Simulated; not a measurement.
# NbF6Rb2, PBE: a self-consistent calculation at fixed positions

Program: an electronic-structure code (development build), plane waves with its own PAW datasets. The cell is strained, with displaced atoms. It was generated, and needn't be a real material.

## Input

Lengths are in Å, energies in eV and positions fractional. Keys for the starting density, mixing and convergence are left out.

```yaml
crystal:
  lattice:
    - [3.080605, 5.333941, 0.001668]
    - [-3.083368, 5.335537, 0.00095]
    - [0.000567, 0.001195, 4.872814]
  atoms:
    - { symbol: Nb, position: [0.960555, 0.023918, 0.998386], spin: 1.0 }
    - { symbol: F, position: [0.156844, 0.678578, 0.207552] }
    - { symbol: F, position: [0.174236, 0.130462, 0.190031] }
    - { symbol: F, position: [0.708225, 0.148916, 0.218773] }
    - { symbol: F, position: [0.840346, 0.305797, 0.792614] }
    - { symbol: F, position: [0.31739, 0.852091, 0.803282] }
    - { symbol: F, position: [0.828671, 0.853212, 0.76046] }
    - { symbol: Rb, position: [0.317132, 0.331272, 0.676095] }
    - { symbol: Rb, position: [0.647535, 0.675489, 0.320558] }
kpoints:
  mp_grid: { grid: [4, 4, 4], shift: [0.0, 0.0, 0.5] }
magnetization:
  spin_polarized: true
scf:
  occupations: { method: fermi_dirac }
hamiltonian:
  pseudopotentials: { kind: paw }
  xc: pbe
basis:
  ecutwfc: 420
```

## Result

- Free energy: -15945.9688 eV per cell, -1771.7743 eV per atom (its zero depends on the PAW datasets)
- Energy extrapolated to zero smearing: -15945.9233 eV per cell
- Valence electrons: 73
- k-points at the start of the run: 32
- Spin: collinear
- Total spin moment of the cell: about 1.0 μB

Electrons near each atom are the smooth valence density's integral over a sphere (radii in Å: Nb 1.40, F 0.96, Rb 1.40). The spheres may overlap, only waves up to 11 Å⁻¹ are summed, and the values aren't ionic charges. The spin moments are the program's own, from other spheres that don't overlap.

| Atom | Electrons | Spin moment, μB |
|---|---|---|
| Nb 1 | 12.61 | 0.35 |
| F 2 | 6.70 | 0.02 |
| F 3 | 6.74 | 0.02 |
| F 4 | 6.86 | 0.00 |
| F 5 | 6.81 | 0.04 |
| F 6 | 6.70 | 0.00 |
| F 7 | 6.73 | 0.03 |
| Rb 8 | 7.45 | 0.00 |
| Rb 9 | 7.45 | 0.00 |

Long-wave Fourier components of the smooth valence density, as its integral over the cell times exp(-iG·r), in electrons:

| h k l | d, Å | Re | Im |
|---|---|---|---|
| 0 1 0 | 5.338 | 14.7 | -0.97 |
| 1 0 0 | 5.336 | 11.9 | 1.81 |
| 1 1 0 | 5.335 | 12.6 | -0.11 |
| 0 0 1 | 4.873 | 13.6 | 0.29 |
| 0 1 1 | 3.599 | 12.9 | -1.59 |
| 1 0 1 | 3.599 | 10.3 | 0.24 |
| 0 1 -1 | 3.599 | 11.5 | -2.11 |
| 1 1 1 | 3.599 | 13.2 | -3.10 |
| 1 0 -1 | 3.598 | 13.0 | -0.26 |
| 1 1 -1 | 3.597 | 12.1 | 0.00 |
| 1 -1 0 | 3.082 | 4.18 | 4.43 |
| 1 2 0 | 3.081 | 5.05 | -2.91 |
| 2 1 0 | 3.080 | 4.29 | 6.22 |
| 0 2 0 | 2.669 | -10.2 | -2.48 |

This state isn't known to be the ground state.
